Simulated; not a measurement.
# ZrN, r2SCAN: a self-consistent calculation at fixed positions

Program: an electronic-structure code (development build), plane waves with its own PAW datasets. The cell matches entry 9008778 of the Crystallography Open Database, at 0.999 times its volume per atom.

## Input

Lengths are in Å, energies in eV and positions fractional. Keys for the starting density, mixing and convergence are left out.

```yaml
crystal:
  lattice:
    - [0.0, 2.30412043, 2.30412043]
    - [2.30412043, 0.0, 2.30412043]
    - [2.30412043, 2.30412043, 0.0]
  atoms:
    - { symbol: Zr, position: [0.0, 0.0, 0.0] }
    - { symbol: "N", position: [0.5, 0.5, 0.5] }
kpoints:
  mp_grid: { grid: [7, 7, 7], shift: [0.0, 0.0, 0.0] }
magnetization:
  spin_polarized: false
scf:
  occupations: { method: cold, width: 0.135 }
  lower_state_search: "off"
hamiltonian:
  pseudopotentials: { kind: paw }
  xc: r2scan
basis:
  ecutwfc: 500
```

## Result

- Free energy: -4583.7014 eV per cell, -2291.8507 eV per atom (its zero depends on the PAW datasets)
- Energy extrapolated to zero smearing: -4583.7010 eV per cell
- Valence electrons: 17
- k-points at the start of the run: 20
- Spin: not polarised

Electrons near each atom are the smooth valence density's integral over a sphere (radii in Å: Zr 1.40, N 1.02). The spheres may overlap, only waves up to 11 Å⁻¹ are summed, and the values aren't ionic charges.

| Atom | Electrons |
|---|---|
| Zr 1 | 10.28 |
| N 2 | 5.00 |

Long-wave Fourier components of the smooth valence density, as its integral over the cell times exp(-iG·r), in electrons:

| h k l | d, Å | Re | Im |
|---|---|---|---|
| 0 0 1 | 2.661 | 1.97 | 0.00 |
| 0 1 0 | 2.661 | 1.97 | 0.00 |
| 1 0 0 | 2.661 | 1.97 | 0.00 |
| 1 1 1 | 2.661 | 1.97 | 0.00 |
| 0 1 1 | 2.304 | 6.73 | 0.00 |
| 1 0 1 | 2.304 | 6.73 | 0.00 |
| 1 1 0 | 2.304 | 6.73 | 0.00 |
| 0 1 -1 | 1.629 | 3.16 | 0.00 |
| 1 0 -1 | 1.629 | 3.16 | 0.00 |
| 1 1 2 | 1.629 | 3.16 | 0.00 |
| 1 2 1 | 1.629 | 3.16 | 0.00 |
| 1 -1 0 | 1.629 | 3.16 | 0.00 |
| 2 1 1 | 1.629 | 3.16 | 0.00 |
| 0 1 2 | 1.389 | 0.25 | 0.00 |

This state isn't known to be the ground state.
